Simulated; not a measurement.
# TmF3Rb, PBE +U with spin-orbit coupling: a self-consistent calculation at fixed positions

Program: an electronic-structure code (development build), plane waves with its own PAW datasets. The cell is a known structure type with other elements put in, at an estimated volume. It was generated, and needn't be a real material.

## Input

Lengths are in Å, energies in eV and positions fractional. Keys for the starting density, mixing and convergence are left out.

```yaml
crystal:
  lattice:
    - [4.60206424, 0.0, 0.0]
    - [0.0, 4.60206424, 0.0]
    - [0.0, 0.0, 4.60206424]
  atoms:
    - { symbol: Tm, position: [0.0, 0.0, 0.0] }
    - { symbol: F, position: [0.5, 0.0, 0.0] }
    - { symbol: F, position: [0.0, 0.5, 0.0] }
    - { symbol: F, position: [0.0, 0.0, 0.5] }
    - { symbol: Rb, position: [0.5, 0.5, 0.5] }
kpoints:
  mp_grid: { grid: [4, 4, 4], shift: [0.5, 0.5, 0.5] }
magnetization:
  noncollinear: true
  spin_orbit: true
scf:
  occupations: { method: fermi_dirac }
hamiltonian:
  pseudopotentials: { kind: paw_fr }
  xc: pbe
  hubbard:
    projectors: all-electron-ortho-atomic
    sites: [{ species: Tm, l: f, u_eff: 6.96 }]
basis:
  ecutwfc: 420
```

## Result

- Free energy: -18625.8613 eV per cell, -3725.1723 eV per atom (its zero depends on the PAW datasets)
- Energy extrapolated to zero smearing: -18625.7951 eV per cell
- Valence electrons: 53
- k-points at the start of the run: 32 (the crystal's symmetry wasn't imposed)
- Spin: spinor wavefunctions, with every site's spin moment under 0.01 μB

Electrons near each atom are the smooth valence density's integral over a sphere (radii in Å: Tm 1.40, F 0.96, Rb 1.40). The spheres may overlap, only waves up to 11 Å⁻¹ are summed, and the values aren't ionic charges.

| Atom | Electrons |
|---|---|
| Tm 1 | 20.88 |
| F 2 | 6.70 |
| F 3 | 6.70 |
| F 4 | 6.70 |
| Rb 5 | 7.45 |

Eigenvalues of the Hubbard occupation matrices (spin and orbital together):

- Tm 1 4f: 0.38 0.38 1.00 1.00 1.00 1.00 1.00 1.00 1.00 1.00 1.00 1.00 1.00 1.00

Long-wave Fourier components of the smooth valence density, as its integral over the cell times exp(-iG·r), in electrons:

| h k l | d, Å | Re | Im |
|---|---|---|---|
| 0 0 1 | 4.602 | 19.3 | 0.00 |
| 0 1 0 | 4.602 | 19.3 | 0.00 |
| 1 0 0 | 4.602 | 19.3 | 0.00 |
| 0 1 1 | 3.254 | 15.4 | 0.00 |
| 0 1 -1 | 3.254 | 15.4 | 0.00 |
| 1 0 1 | 3.254 | 15.4 | 0.00 |
| 1 0 -1 | 3.254 | 15.4 | 0.00 |
| 1 1 0 | 3.254 | 15.4 | 0.00 |
| 1 -1 0 | 3.254 | 15.4 | 0.00 |
| 1 1 1 | 2.657 | -4.14 | 0.00 |
| 1 1 -1 | 2.657 | -4.14 | 0.00 |
| 1 -1 1 | 2.657 | -4.14 | 0.00 |
| 1 -1 -1 | 2.657 | -4.14 | 0.00 |
| 0 0 2 | 2.301 | 29.8 | 0.00 |

A later search on this cell and these settings reached a state 324 meV per atom lower, so the state above isn't the ground state. An open f shell has many self-consistent states, and a run often ends in a higher one.
